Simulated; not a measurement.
# Ir5Tm, r2SCAN: a self-consistent calculation at fixed positions

Program: an electronic-structure code (development build), plane waves with its own PAW datasets. The cell is disordered. It was generated, and needn't be a real material.

## Input

Lengths are in Å, energies in eV and positions fractional. Keys for the starting density, mixing and convergence are left out.

```yaml
crystal:
  lattice:
    - [5.340341, 0.310245, -0.373641]
    - [-0.084392, 4.586934, 0.776389]
    - [0.070033, -0.070466, 4.418717]
  atoms:
    - { symbol: Ir, position: [0.039762, 0.066284, 0.5862] }
    - { symbol: Ir, position: [0.494001, 0.217344, 0.589698] }
    - { symbol: Ir, position: [0.697624, 0.749536, 0.883861] }
    - { symbol: Tm, position: [0.213333, 0.537682, 0.957284] }
    - { symbol: Ir, position: [0.735197, 0.213509, 0.110397] }
    - { symbol: Ir, position: [0.887778, 0.594399, 0.424313] }
kpoints:
  mp_grid: { grid: [4, 4, 4], shift: [0.5, 0.5, 0.5] }
magnetization:
  spin_polarized: false
scf:
  occupations: { method: fermi_dirac, width: 0.0339 }
  lower_state_search: standard
hamiltonian:
  pseudopotentials: { kind: paw }
  xc: r2scan
basis:
  ecutwfc: 500
```

## Result

- Free energy: -72664.0785 eV per cell, -12110.6797 eV per atom (its zero depends on the PAW datasets)
- Energy extrapolated to zero smearing: -72664.0467 eV per cell
- Valence electrons: 108
- k-points at the start of the run: 32
- Spin: not polarised

Electrons near each atom are the smooth valence density's integral over a sphere (radii in Å: Ir 1.40, Tm 1.40). The spheres may overlap, only waves up to 11 Å⁻¹ are summed, and the values aren't ionic charges.

| Atom | Electrons |
|---|---|
| Ir 1 | 16.15 |
| Ir 2 | 16.08 |
| Ir 3 | 16.32 |
| Tm 4 | 21.05 |
| Ir 5 | 16.29 |
| Ir 6 | 16.30 |

Long-wave Fourier components of the smooth valence density, as its integral over the cell times exp(-iG·r), in electrons:

| h k l | d, Å | Re | Im |
|---|---|---|---|
| 1 0 0 | 5.351 | 9.03 | 13.3 |
| 0 1 0 | 4.597 | -11.7 | -6.17 |
| 0 0 1 | 4.362 | 4.00 | 13.0 |
| 1 1 0 | 3.551 | -5.05 | 19.8 |
| 1 0 -1 | 3.484 | -16.8 | 2.01 |
| 0 1 1 | 3.437 | -20.8 | 16.0 |
| 1 -1 0 | 3.426 | -1.97 | 0.21 |
| 1 0 1 | 3.286 | 2.31 | -8.00 |
| 0 1 -1 | 2.947 | -11.2 | 6.19 |
| 1 -1 -1 | 2.918 | -6.74 | 15.9 |
| 1 1 1 | 2.866 | 1.74 | 8.28 |
| 2 0 0 | 2.675 | -10.6 | -8.42 |
| 1 1 -1 | 2.654 | 6.36 | 16.8 |
| 1 -1 1 | 2.515 | -14.6 | 40.4 |

This state isn't known to be the ground state.
